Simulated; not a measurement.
# Br4Ru4Se4Hg4, r2SCAN: a self-consistent calculation at fixed positions

Program: an electronic-structure code (development build), plane waves with its own PAW datasets. The cell is a known structure type with other elements put in, then strained and with its atoms displaced. It was generated, and needn't be a real material.

## Input

Lengths are in Å, energies in eV and positions fractional. Keys for the starting density, mixing and convergence are left out.

```yaml
crystal:
  lattice:
    - [9.918751, 0.002418, -0.003498]
    - [0.001022, 4.195105, -0.004645]
    - [-0.003174, -0.00997, 8.997729]
  atoms:
    - { symbol: Br, position: [0.253106, 0.004697, 0.466356] }
    - { symbol: Br, position: [0.731982, 0.017424, 0.543863] }
    - { symbol: Ru, position: [0.103935, 0.9876, 0.225293] }
    - { symbol: Ru, position: [0.404878, 0.014343, 0.223457] }
    - { symbol: Ru, position: [0.592013, 0.989481, 0.79962] }
    - { symbol: Ru, position: [0.894996, 0.015455, 0.789996] }
    - { symbol: Br, position: [0.253664, 0.995278, 0.031967] }
    - { symbol: Br, position: [0.757707, 0.983862, 0.987961] }
    - { symbol: Se, position: [0.005372, 0.493486, 0.759402] }
    - { symbol: Se, position: [0.493235, 0.518404, 0.767494] }
    - { symbol: Se, position: [0.510271, 0.500846, 0.231905] }
    - { symbol: Se, position: [0.985162, 0.519847, 0.226409] }
    - { symbol: Hg, position: [0.251628, 0.506135, 0.78419] }
    - { symbol: Hg, position: [0.746562, 0.49191, 0.224732] }
    - { symbol: Hg, position: [0.001783, 0.515279, 0.470797] }
    - { symbol: Hg, position: [0.509167, 0.516544, 0.50484] }
kpoints:
  mp_grid: { grid: [2, 4, 2], shift: [0.5, 0.0, 0.5] }
magnetization:
  spin_polarized: false
scf:
  occupations: { method: fermi_dirac }
  lower_state_search: "off"
hamiltonian:
  pseudopotentials: { kind: paw }
  xc: r2scan
basis:
  ecutwfc: 500
```

## Result

- Free energy: -111951.1118 eV per cell, -6996.9445 eV per atom (its zero depends on the PAW datasets)
- Energy extrapolated to zero smearing: -111950.8902 eV per cell
- Valence electrons: 236
- k-points at the start of the run: 8
- Spin: not polarised

Electrons near each atom are the smooth valence density's integral over a sphere (radii in Å: Br 1.40, Ru 1.40, Se 1.40, Hg 1.40). The spheres may overlap, only waves up to 11 Å⁻¹ are summed, and the values aren't ionic charges.

| Atom | Electrons |
|---|---|
| Br 1 | 6.13 |
| Br 2 | 6.10 |
| Ru 3 | 15.32 |
| Ru 4 | 15.34 |
| Ru 5 | 15.30 |
| Ru 6 | 15.29 |
| Br 7 | 6.45 |
| Br 8 | 6.44 |
| Se 9 | 15.37 |
| Se 10 | 15.65 |
| Se 11 | 15.58 |
| Se 12 | 15.74 |
| Hg 13 | 18.74 |
| Hg 14 | 18.83 |
| Hg 15 | 18.82 |
| Hg 16 | 18.76 |

Long-wave Fourier components of the smooth valence density, as its integral over the cell times exp(-iG·r), in electrons:

| h k l | d, Å | Re | Im |
|---|---|---|---|
| 1 0 0 | 9.919 | -2.51 | 1.90 |
| 0 0 1 | 8.998 | -10.4 | -4.09 |
| 1 0 -1 | 6.667 | -1.92 | 4.05 |
| 1 0 1 | 6.662 | 1.44 | -3.07 |
| 2 0 0 | 4.959 | 50.8 | -1.63 |
| 0 0 2 | 4.499 | -78.3 | 7.78 |
| 2 0 -1 | 4.345 | -26.2 | 4.89 |
| 2 0 1 | 4.342 | -29.1 | 1.82 |
| 0 1 0 | 4.195 | -46.7 | 4.96 |
| 1 0 -2 | 4.098 | -2.44 | -2.97 |
| 1 0 2 | 4.096 | 1.01 | 4.35 |
| 1 1 0 | 3.864 | 0.56 | -2.33 |
| 1 -1 0 | 3.863 | -2.26 | -1.40 |
| 0 1 -1 | 3.805 | 28.6 | -2.92 |

This state isn't known to be the ground state.
